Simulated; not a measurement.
# Se5Tl6B2, r2SCAN: a self-consistent calculation at fixed positions

Program: an electronic-structure code (development build), plane waves with its own PAW datasets. The cell is a crystal's, with a point defect. It was generated, and needn't be a real material.

## Input

Lengths are in Å, energies in eV and positions fractional. Keys for the starting density, mixing and convergence are left out.

```yaml
crystal:
  lattice:
    - [5.486469, 0.006341, -0.002134]
    - [0.011544, 9.988053, -0.006997]
    - [-0.897777, -0.00574, 6.712378]
  atoms:
    - { symbol: Se, position: [0.733076, 0.23421, 0.472596] }
    - { symbol: Se, position: [0.335514, 0.76809, 0.586857] }
    - { symbol: Se, position: [0.779712, 0.572205, 0.820748] }
    - { symbol: Se, position: [0.757684, 0.930044, 0.889168] }
    - { symbol: Se, position: [0.228415, 0.428984, 0.184543] }
    - { symbol: Tl, position: [0.748659, 0.583103, 0.330218] }
    - { symbol: Tl, position: [0.295656, 0.070642, 0.700984] }
    - { symbol: Tl, position: [0.254821, 0.460542, 0.633219] }
    - { symbol: Tl, position: [0.705853, 0.925501, 0.348466] }
    - { symbol: Tl, position: [0.799803, 0.233682, 0.957018] }
    - { symbol: Tl, position: [0.194663, 0.750976, 0.05185] }
    - { symbol: B, position: [0.346474, 0.232339, 0.248813] }
    - { symbol: B, position: [0.596492, 0.757631, 0.751247] }
kpoints:
  mp_grid: { grid: [4, 2, 3], shift: [0.0, 0.5, 0.0] }
magnetization:
  spin_polarized: false
scf:
  occupations: { method: fermi_dirac }
  lower_state_search: "off"
hamiltonian:
  pseudopotentials: { kind: paw }
  xc: r2scan
basis:
  ecutwfc: 500
```

## Result

- Free energy: -96455.4453 eV per cell, -7419.6496 eV per atom (its zero depends on the PAW datasets)
- Energy extrapolated to zero smearing: -96455.4374 eV per cell
- Valence electrons: 164
- k-points at the start of the run: 12
- Spin: not polarised

Electrons near each atom are the smooth valence density's integral over a sphere (radii in Å: Se 1.40, Tl 1.40, B 1.15). The spheres may overlap, only waves up to 11 Å⁻¹ are summed, and the values aren't ionic charges.

| Atom | Electrons |
|---|---|
| Se 1 | 14.87 |
| Se 2 | 15.46 |
| Se 3 | 15.02 |
| Se 4 | 15.09 |
| Se 5 | 15.05 |
| Tl 6 | 11.16 |
| Tl 7 | 11.17 |
| Tl 8 | 11.21 |
| Tl 9 | 11.18 |
| Tl 10 | 11.15 |
| Tl 11 | 11.17 |
| B 12 | 2.22 |
| B 13 | 3.18 |

Long-wave Fourier components of the smooth valence density, as its integral over the cell times exp(-iG·r), in electrons:

| h k l | d, Å | Re | Im |
|---|---|---|---|
| 0 1 0 | 9.988 | -9.27 | 9.90 |
| 0 0 1 | 6.712 | -4.93 | 13.8 |
| 0 1 -1 | 5.575 | 9.17 | -6.41 |
| 0 1 1 | 5.567 | -8.16 | 15.4 |
| 1 0 0 | 5.438 | -6.14 | 15.4 |
| 0 2 0 | 4.994 | 1.04 | 4.94 |
| 1 1 0 | 4.780 | -1.16 | 9.01 |
| 1 -1 0 | 4.772 | -16.2 | 19.2 |
| 1 0 -1 | 4.530 | 18.8 | 10.3 |
| 1 1 -1 | 4.130 | -24.0 | 8.79 |
| 1 -1 -1 | 4.121 | -0.78 | 2.52 |
| 0 2 -1 | 4.009 | -5.37 | 0.27 |
| 0 2 1 | 4.004 | 19.2 | 8.52 |
| 1 0 1 | 3.975 | 15.4 | 2.93 |

This state isn't known to be the ground state.
